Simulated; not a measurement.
# Er2S6, r2SCAN: a self-consistent calculation at fixed positions

Program: an electronic-structure code (development build), plane waves with its own PAW datasets. The cell is a known structure type with other elements put in, at an estimated volume. It was generated, and needn't be a real material.

## Input

Lengths are in Å, energies in eV and positions fractional. Keys for the starting density, mixing and convergence are left out.

```yaml
crystal:
  lattice:
    - [4.30073, 0.0, 0.0]
    - [0.0, 4.30073, 0.0]
    - [0.0, 0.0, 8.60146]
  atoms:
    - { symbol: Er, position: [0.0, 0.0, 0.0], spin: 3.0 }
    - { symbol: Er, position: [0.0, 0.0, 0.5], spin: -3.0 }
    - { symbol: S, position: [0.0, 0.5, 0.25] }
    - { symbol: S, position: [0.0, 0.5, 0.75] }
    - { symbol: S, position: [0.5, 0.0, 0.25] }
    - { symbol: S, position: [0.5, 0.0, 0.75] }
    - { symbol: S, position: [0.5, 0.5, 0.0] }
    - { symbol: S, position: [0.5, 0.5, 0.5] }
kpoints:
  mp_grid: { grid: [4, 4, 2], shift: [0.5, 0.5, 0.0] }
magnetization:
  spin_polarized: true
scf:
  occupations: { method: fermi_dirac }
hamiltonian:
  pseudopotentials: { kind: paw }
  xc: r2scan
basis:
  ecutwfc: 500
```

## Result

- Free energy: -29639.4075 eV per cell, -3704.9259 eV per atom (its zero depends on the PAW datasets)
- Energy extrapolated to zero smearing: -29639.2781 eV per cell
- Valence electrons: 80
- k-points at the start of the run: 16 (the crystal's symmetry wasn't imposed)
- Spin: collinear
- Total spin moment of the cell: about 0.0 μB

Electrons near each atom are the smooth valence density's integral over a sphere (radii in Å: Er 1.40, S 1.32). The spheres may overlap, only waves up to 11 Å⁻¹ are summed, and the values aren't ionic charges. The spin moments are the program's own, from other spheres that don't overlap.

| Atom | Electrons | Spin moment, μB |
|---|---|---|
| Er 1 | 19.64 | 2.80 |
| Er 2 | 19.64 | -2.80 |
| S 3 | 5.13 | 0.00 |
| S 4 | 5.13 | 0.00 |
| S 5 | 5.13 | 0.00 |
| S 6 | 5.13 | 0.00 |
| S 7 | 5.12 | 0.05 |
| S 8 | 5.12 | -0.05 |

Long-wave Fourier components of the smooth valence density, as its integral over the cell times exp(-iG·r), in electrons:

| h k l | d, Å | Re | Im |
|---|---|---|---|
| 0 0 2 | 4.301 | 26.4 | 0.00 |
| 0 1 0 | 4.301 | 26.5 | 0.00 |
| 1 0 0 | 4.301 | 26.5 | 0.00 |
| 0 1 2 | 3.041 | 23.5 | 0.00 |
| 0 1 -2 | 3.041 | 23.5 | 0.00 |
| 1 0 2 | 3.041 | 23.5 | 0.00 |
| 1 0 -2 | 3.041 | 23.5 | 0.00 |
| 1 1 0 | 3.041 | 23.5 | 0.00 |
| 1 -1 0 | 3.041 | 23.5 | 0.00 |
| 1 1 2 | 2.483 | 35.3 | 0.00 |
| 1 1 -2 | 2.483 | 35.3 | 0.00 |
| 1 -1 2 | 2.483 | 35.3 | 0.00 |
| 1 -1 -2 | 2.483 | 35.3 | 0.00 |
| 0 0 4 | 2.150 | 28.3 | 0.00 |

This state isn't known to be the ground state. An open f shell has many self-consistent states, and a run often ends in a higher one.
